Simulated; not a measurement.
# Os4Lu2Si4, PBE: a self-consistent calculation at fixed positions

Program: an electronic-structure code (development build), plane waves with its own PAW datasets. The cell is strained, with displaced atoms. It was generated, and needn't be a real material.

## Input

Lengths are in Å, energies in eV and positions fractional. Keys for the starting density, mixing and convergence are left out.

```yaml
crystal:
  lattice:
    - [-2.026543, 2.313439, 4.828192]
    - [4.102307, 0.070645, -0.009219]
    - [2.167833, 5.974856, -4.351926]
  atoms:
    - { symbol: Os, position: [0.138329, 0.254943, 0.631243] }
    - { symbol: Os, position: [0.612255, 0.274162, 0.115444] }
    - { symbol: Os, position: [0.372989, 0.731167, 0.890579] }
    - { symbol: Os, position: [0.898027, 0.766162, 0.375556] }
    - { symbol: Lu, position: [0.995544, 0.984175, 0.008909] }
    - { symbol: Lu, position: [0.498077, 0.013105, 0.493448] }
    - { symbol: Si, position: [0.076438, 0.405244, 0.318538] }
    - { symbol: Si, position: [0.582175, 0.403474, 0.804676] }
    - { symbol: Si, position: [0.449395, 0.651818, 0.177435] }
    - { symbol: Si, position: [0.926196, 0.603513, 0.670445] }
kpoints:
  mp_grid: { grid: [4, 5, 3], shift: [0.5, 0.0, 0.5] }
magnetization:
  spin_polarized: false
scf:
  occupations: { method: fermi_dirac }
  lower_state_search: "off"
hamiltonian:
  pseudopotentials: { kind: paw }
  xc: pbe
basis:
  ecutwfc: 420
```

## Result

- Free energy: -77550.2120 eV per cell, -7755.0212 eV per atom (its zero depends on the PAW datasets)
- Energy extrapolated to zero smearing: -77550.1232 eV per cell
- Valence electrons: 130
- k-points at the start of the run: 30
- Spin: not polarised

Electrons near each atom are the smooth valence density's integral over a sphere (radii in Å: Os 1.40, Lu 1.40, Si 1.40). The spheres may overlap, only waves up to 11 Å⁻¹ are summed, and the values aren't ionic charges.

| Atom | Electrons |
|---|---|
| Os 1 | 15.22 |
| Os 2 | 15.31 |
| Os 3 | 15.30 |
| Os 4 | 15.36 |
| Lu 5 | 22.92 |
| Lu 6 | 22.89 |
| Si 7 | 4.31 |
| Si 8 | 4.22 |
| Si 9 | 4.73 |
| Si 10 | 4.47 |

Long-wave Fourier components of the smooth valence density, as its integral over the cell times exp(-iG·r), in electrons:

| h k l | d, Å | Re | Im |
|---|---|---|---|
| 0 0 1 | 7.240 | 1.51 | -2.20 |
| 1 0 0 | 5.279 | -0.27 | -2.33 |
| 1 0 -1 | 4.681 | -8.28 | 1.81 |
| 1 0 1 | 3.944 | 30.4 | 0.52 |
| 1 -1 -1 | 3.766 | 36.1 | 0.89 |
| 0 1 0 | 3.746 | 30.6 | 0.88 |
| 0 1 1 | 3.684 | -0.38 | 0.70 |
| 0 0 2 | 3.620 | 36.0 | -1.08 |
| 1 -1 0 | 3.594 | 2.58 | -4.60 |
| 1 0 -2 | 3.269 | -2.68 | 1.12 |
| 1 -1 -2 | 3.135 | -0.23 | 1.94 |
| 0 1 -1 | 3.057 | -3.90 | 5.87 |
| 0 1 2 | 2.958 | 2.34 | 2.75 |
| 1 -1 1 | 2.858 | 2.81 | 1.00 |

This state isn't known to be the ground state.
